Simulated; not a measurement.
# Yb4Cd2Tl4, r2SCAN: a self-consistent calculation at fixed positions

Program: an electronic-structure code (development build), plane waves with its own PAW datasets. The cell is a known structure type with other elements put in, at an estimated volume. It was generated, and needn't be a real material.

## Input

Lengths are in Å, energies in eV and positions fractional. Keys for the starting density, mixing and convergence are left out.

```yaml
crystal:
  lattice:
    - [4.678437, 0.0, 0.0]
    - [2.339218, -8.822213, 0.0]
    - [0.0, 0.0, -7.27131]
  atoms:
    - { symbol: Yb, position: [0.30247, 0.39506, 0.47018] }
    - { symbol: Yb, position: [0.69753, 0.60494, 0.97018] }
    - { symbol: Yb, position: [0.47879, 0.04242, 0.77876] }
    - { symbol: Yb, position: [0.52121, 0.95758, 0.27876] }
    - { symbol: Cd, position: [0.09896, 0.80208, 0.60448] }
    - { symbol: Cd, position: [0.90104, 0.19792, 0.10448] }
    - { symbol: Tl, position: [0.06721, 0.86558, 0.0] }
    - { symbol: Tl, position: [0.93279, 0.13442, 0.5] }
    - { symbol: Tl, position: [0.32152, 0.35696, 0.98907] }
    - { symbol: Tl, position: [0.67848, 0.64304, 0.48907] }
kpoints:
  mp_grid: { grid: [4, 2, 3], shift: [0.5, 0.0, 0.5] }
magnetization:
  spin_polarized: false
scf:
  occupations: { method: fermi_dirac }
  lower_state_search: standard
hamiltonian:
  pseudopotentials: { kind: paw }
  xc: r2scan
basis:
  ecutwfc: 500
```

## Result

- Free energy: -117596.7124 eV per cell, -11759.6712 eV per atom (its zero depends on the PAW datasets)
- Energy extrapolated to zero smearing: -117596.4474 eV per cell
- Valence electrons: 188
- k-points at the start of the run: 8
- Spin: not polarised

Electrons near each atom are the smooth valence density's integral over a sphere (radii in Å: Yb 1.40, Cd 1.40, Tl 1.40). The spheres may overlap, only waves up to 11 Å⁻¹ are summed, and the values aren't ionic charges.

| Atom | Electrons |
|---|---|
| Yb 1 | 21.91 |
| Yb 2 | 21.91 |
| Yb 3 | 21.98 |
| Yb 4 | 21.98 |
| Cd 5 | 18.79 |
| Cd 6 | 18.79 |
| Tl 7 | 11.44 |
| Tl 8 | 11.44 |
| Tl 9 | 11.41 |
| Tl 10 | 11.41 |

Long-wave Fourier components of the smooth valence density, as its integral over the cell times exp(-iG·r), in electrons:

| h k l | d, Å | Re | Im |
|---|---|---|---|
| 0 1 0 | 8.822 | 21.1 | 0.00 |
| 0 1 1 | 5.611 | -13.1 | -3.85 |
| 0 1 -1 | 5.611 | 13.1 | -3.85 |
| 1 0 0 | 4.522 | -15.8 | 0.00 |
| 1 1 0 | 4.522 | -15.8 | 0.00 |
| 0 2 0 | 4.411 | 10.9 | 0.00 |
| 1 0 1 | 3.840 | 10.4 | 25.1 |
| 1 0 -1 | 3.840 | -10.4 | 25.1 |
| 1 1 1 | 3.840 | -10.4 | -25.2 |
| 1 1 -1 | 3.840 | 10.4 | -25.2 |
| 0 2 1 | 3.771 | 12.4 | -19.5 |
| 0 2 -1 | 3.771 | -12.4 | -19.5 |
| 1 2 0 | 3.661 | 9.21 | 0.00 |
| 1 -1 0 | 3.661 | 9.21 | 0.00 |

This state isn't known to be the ground state.
